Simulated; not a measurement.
# Cd2Sn2Na4S8, r2SCAN: a self-consistent calculation at fixed positions

Program: an electronic-structure code (development build), plane waves with its own PAW datasets. The cell is a slab in vacuum. It was generated, and needn't be a real material.

## Input

Lengths are in Å, energies in eV and positions fractional. Keys for the starting density, mixing and convergence are left out.

```yaml
crystal:
  lattice:
    - [6.781114, 0.0, 0.0]
    - [3.340238, 5.715813, 0.0]
    - [0.0, 0.0, 22.395384]
  atoms:
    - { symbol: Cd, position: [0.709919, 0.245086, 0.19727] }
    - { symbol: Cd, position: [0.346319, 0.937798, 0.439755] }
    - { symbol: Sn, position: [0.734246, 0.226622, 0.012178] }
    - { symbol: Sn, position: [0.36681, 0.917738, 0.25737] }
    - { symbol: Na, position: [0.997581, 0.604262, 0.141978] }
    - { symbol: Na, position: [0.61945, 0.316413, 0.388451] }
    - { symbol: Na, position: [0.342334, 0.925895, 0.087098] }
    - { symbol: Na, position: [0.985687, 0.616334, 0.322961] }
    - { symbol: S, position: [0.707394, 0.470405, 0.100715] }
    - { symbol: S, position: [0.354428, 0.140011, 0.343219] }
    - { symbol: S, position: [0.054982, 0.866353, 0.230109] }
    - { symbol: S, position: [0.69426, 0.559143, 0.475101] }
    - { symbol: S, position: [0.024867, 0.854228, 0.036596] }
    - { symbol: S, position: [0.666277, 0.546423, 0.278021] }
    - { symbol: S, position: [0.398124, 0.139322, 0.171917] }
    - { symbol: S, position: [0.059415, 0.811116, 0.412982] }
kpoints:
  mp_grid: { grid: [3, 3, 1], shift: [0.0, 0.5, 0.0] }
magnetization:
  spin_polarized: false
scf:
  occupations: { method: fermi_dirac, width: 0.0446 }
  lower_state_search: "off"
hamiltonian:
  pseudopotentials: { kind: paw }
  xc: r2scan
basis:
  ecutwfc: 500
```

## Result

- Free energy: -41823.1022 eV per cell, -2613.9439 eV per atom (its zero depends on the PAW datasets)
- Energy extrapolated to zero smearing: -41823.0538 eV per cell
- Valence electrons: 152
- k-points at the start of the run: 5
- Spin: not polarised

Electrons near each atom are the smooth valence density's integral over a sphere (radii in Å: Cd 1.40, Sn 1.40, Na 1.40, S 1.32). The spheres may overlap, only waves up to 11 Å⁻¹ are summed, and the values aren't ionic charges.

| Atom | Electrons |
|---|---|
| Cd 1 | 18.67 |
| Cd 2 | 18.62 |
| Sn 3 | 12.19 |
| Sn 4 | 12.37 |
| Na 5 | 8.22 |
| Na 6 | 8.20 |
| Na 7 | 8.32 |
| Na 8 | 8.32 |
| S 9 | 5.31 |
| S 10 | 5.34 |
| S 11 | 5.37 |
| S 12 | 5.01 |
| S 13 | 5.31 |
| S 14 | 5.41 |
| S 15 | 5.33 |
| S 16 | 5.08 |

Long-wave Fourier components of the smooth valence density, as the integral over the cell of the density times exp(-iG·r), in electrons:

| h k l | d, Å | Re | Im |
|---|---|---|---|
| 0 0 1 | 22.395 | 2.42 | -96.9 |
| 0 0 2 | 11.198 | -4.34 | -0.32 |
| 0 0 3 | 7.465 | -6.32 | -21.9 |
| 1 0 0 | 5.855 | -15.8 | 7.91 |
| 1 1 0 | 5.810 | 20.6 | -19.8 |
| 0 1 0 | 5.716 | 20.2 | -3.01 |
| 1 0 1 | 5.664 | 14.4 | 30.0 |
| 1 0 -1 | 5.664 | 8.49 | 10.9 |
| 1 1 1 | 5.623 | 6.82 | 8.37 |
| 1 1 -1 | 5.623 | 25.0 | 23.2 |
| 0 0 4 | 5.599 | 8.65 | 20.8 |
| 0 1 1 | 5.538 | -5.47 | -26.1 |
| 0 1 -1 | 5.538 | -1.46 | -6.23 |
| 1 0 2 | 5.188 | 13.1 | -8.40 |

This state isn't known to be the ground state.
